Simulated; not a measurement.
# La2Os4, PBE: a self-consistent calculation at fixed positions

Program: an electronic-structure code (development build), plane waves with its own PAW datasets. The cell matches entry 1537657 of the Crystallography Open Database, at 1.010 times its volume per atom.

## Input

Lengths are in Å, energies in eV and positions fractional. Keys for the starting density, mixing and convergence are left out.

```yaml
crystal:
  lattice:
    - [0.0, 3.883928, 3.883928]
    - [3.883928, 0.0, 3.883928]
    - [3.883928, 3.883928, 0.0]
  atoms:
    - { symbol: La, position: [0.0, 0.0, 0.0] }
    - { symbol: La, position: [0.25, 0.25, 0.25] }
    - { symbol: Os, position: [0.625, 0.625, 0.625] }
    - { symbol: Os, position: [0.125, 0.625, 0.625] }
    - { symbol: Os, position: [0.625, 0.625, 0.125] }
    - { symbol: Os, position: [0.625, 0.125, 0.625] }
kpoints:
  mp_grid: { grid: [4, 4, 4], shift: [0.0, 0.0, 0.0] }
magnetization:
  spin_polarized: false
scf:
  occupations: { method: fermi_dirac }
  lower_state_search: "off"
hamiltonian:
  pseudopotentials: { kind: paw }
  xc: pbe
basis:
  ecutwfc: 420
```

## Result

- Free energy: -58038.5689 eV per cell, -9673.0948 eV per atom (its zero depends on the PAW datasets)
- Energy extrapolated to zero smearing: -58038.4524 eV per cell
- Valence electrons: 86
- k-points at the start of the run: 8
- Spin: not polarised

Electrons near each atom are the smooth valence density's integral over a sphere (radii in Å: La 1.40, Os 1.40). The spheres may overlap, only waves up to 11 Å⁻¹ are summed, and the values aren't ionic charges.

| Atom | Electrons |
|---|---|
| La 1 | 8.39 |
| La 2 | 8.39 |
| Os 3 | 14.85 |
| Os 4 | 14.85 |
| Os 5 | 14.85 |
| Os 6 | 14.85 |

Long-wave Fourier components of the smooth valence density, as its integral over the cell times exp(-iG·r), in electrons:

| h k l | d, Å | Re | Im |
|---|---|---|---|
| 0 1 0 | 4.485 | -10.6 | 10.6 |
| 1 0 0 | 4.485 | -10.6 | 10.6 |
| 0 0 1 | 4.485 | -10.6 | 10.6 |
| 1 1 1 | 4.485 | -10.6 | -10.6 |
| 1 -1 0 | 2.746 | 6.63 | 0.00 |
| 0 1 -1 | 2.746 | 6.63 | 0.00 |
| 1 0 -1 | 2.746 | 6.63 | 0.00 |
| 1 1 2 | 2.746 | 6.63 | 0.00 |
| 1 2 1 | 2.746 | 6.63 | 0.00 |
| 2 1 1 | 2.746 | 6.63 | 0.00 |
| 0 2 1 | 2.342 | 11.8 | 11.8 |
| 1 1 -1 | 2.342 | 11.8 | -11.8 |
| 1 -1 1 | 2.342 | 11.8 | -11.8 |
| 1 -1 -1 | 2.342 | 11.8 | 11.8 |

This state isn't known to be the ground state.
